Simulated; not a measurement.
# Ba4P4Ag4, PBE: a self-consistent calculation at fixed positions

Program: an electronic-structure code (development build), plane waves with its own PAW datasets. The cell is strained, with displaced atoms. It was generated, and needn't be a real material.

## Input

Lengths are in Å, energies in eV and positions fractional. Keys for the starting density, mixing and convergence are left out.

```yaml
crystal:
  lattice:
    - [6.891374, 4.120688, -0.12884]
    - [-2.185182, 3.926798, -0.021256]
    - [2.247474, 3.914568, 8.884255]
  atoms:
    - { symbol: Ba, position: [0.001744, 0.02128, 0.985529] }
    - { symbol: Ba, position: [0.504744, 0.46032, 0.98641] }
    - { symbol: Ba, position: [0.222056, 0.289679, 0.529384] }
    - { symbol: Ba, position: [0.750773, 0.757079, 0.50673] }
    - { symbol: P, position: [0.064796, 0.40732, 0.22117] }
    - { symbol: P, position: [0.547489, 0.888482, 0.237124] }
    - { symbol: P, position: [0.451494, 0.117586, 0.744497] }
    - { symbol: P, position: [0.979019, 0.6816, 0.724705] }
    - { symbol: Ag, position: [0.338167, 0.587234, 0.703363] }
    - { symbol: Ag, position: [0.800817, 0.120041, 0.761462] }
    - { symbol: Ag, position: [0.205476, 0.844208, 0.247398] }
    - { symbol: Ag, position: [0.703397, 0.34107, 0.250665] }
kpoints:
  mp_grid: { grid: [3, 4, 2], shift: [0.5, 0.5, 0.0] }
magnetization:
  spin_polarized: false
scf:
  occupations: { method: fermi_dirac }
  lower_state_search: "off"
hamiltonian:
  pseudopotentials: { kind: paw }
  xc: pbe
basis:
  ecutwfc: 420
```

## Result

- Free energy: -57190.6613 eV per cell, -4765.8884 eV per atom (its zero depends on the PAW datasets)
- Energy extrapolated to zero smearing: -57190.6492 eV per cell
- Valence electrons: 136
- k-points at the start of the run: 12
- Spin: not polarised

Electrons near each atom are the smooth valence density's integral over a sphere (radii in Å: Ba 1.40, P 1.39, Ag 1.40). The spheres may overlap, only waves up to 11 Å⁻¹ are summed, and the values aren't ionic charges.

| Atom | Electrons |
|---|---|
| Ba 1 | 7.37 |
| Ba 2 | 7.37 |
| Ba 3 | 7.43 |
| Ba 4 | 7.37 |
| P 5 | 4.40 |
| P 6 | 4.36 |
| P 7 | 4.55 |
| P 8 | 4.50 |
| Ag 9 | 18.25 |
| Ag 10 | 18.14 |
| Ag 11 | 18.11 |
| Ag 12 | 18.08 |

Long-wave Fourier components of the smooth valence density, as the integral over the cell of the density times exp(-iG·r), in electrons:

| h k l | d, Å | Re | Im |
|---|---|---|---|
| 0 0 1 | 8.956 | -3.29 | 2.56 |
| 1 0 0 | 7.411 | -2.51 | 0.75 |
| 1 0 1 | 7.235 | 0.62 | 2.34 |
| 1 0 -1 | 4.865 | 2.73 | 6.82 |
| 1 0 2 | 4.718 | -8.66 | 1.17 |
| 0 0 2 | 4.478 | -49.7 | -10.3 |
| 0 1 0 | 4.366 | -1.88 | -3.64 |
| 0 1 1 | 4.348 | 9.15 | -6.38 |
| 2 0 1 | 4.011 | -22.4 | 4.71 |
| 1 1 1 | 3.972 | -10.4 | -4.06 |
| 1 -1 0 | 3.869 | -11.1 | 6.64 |
| 2 0 0 | 3.705 | -32.9 | 2.61 |
| 1 1 0 | 3.663 | 43.6 | 7.77 |
| 2 0 2 | 3.618 | 37.1 | -0.53 |

This state isn't known to be the ground state.
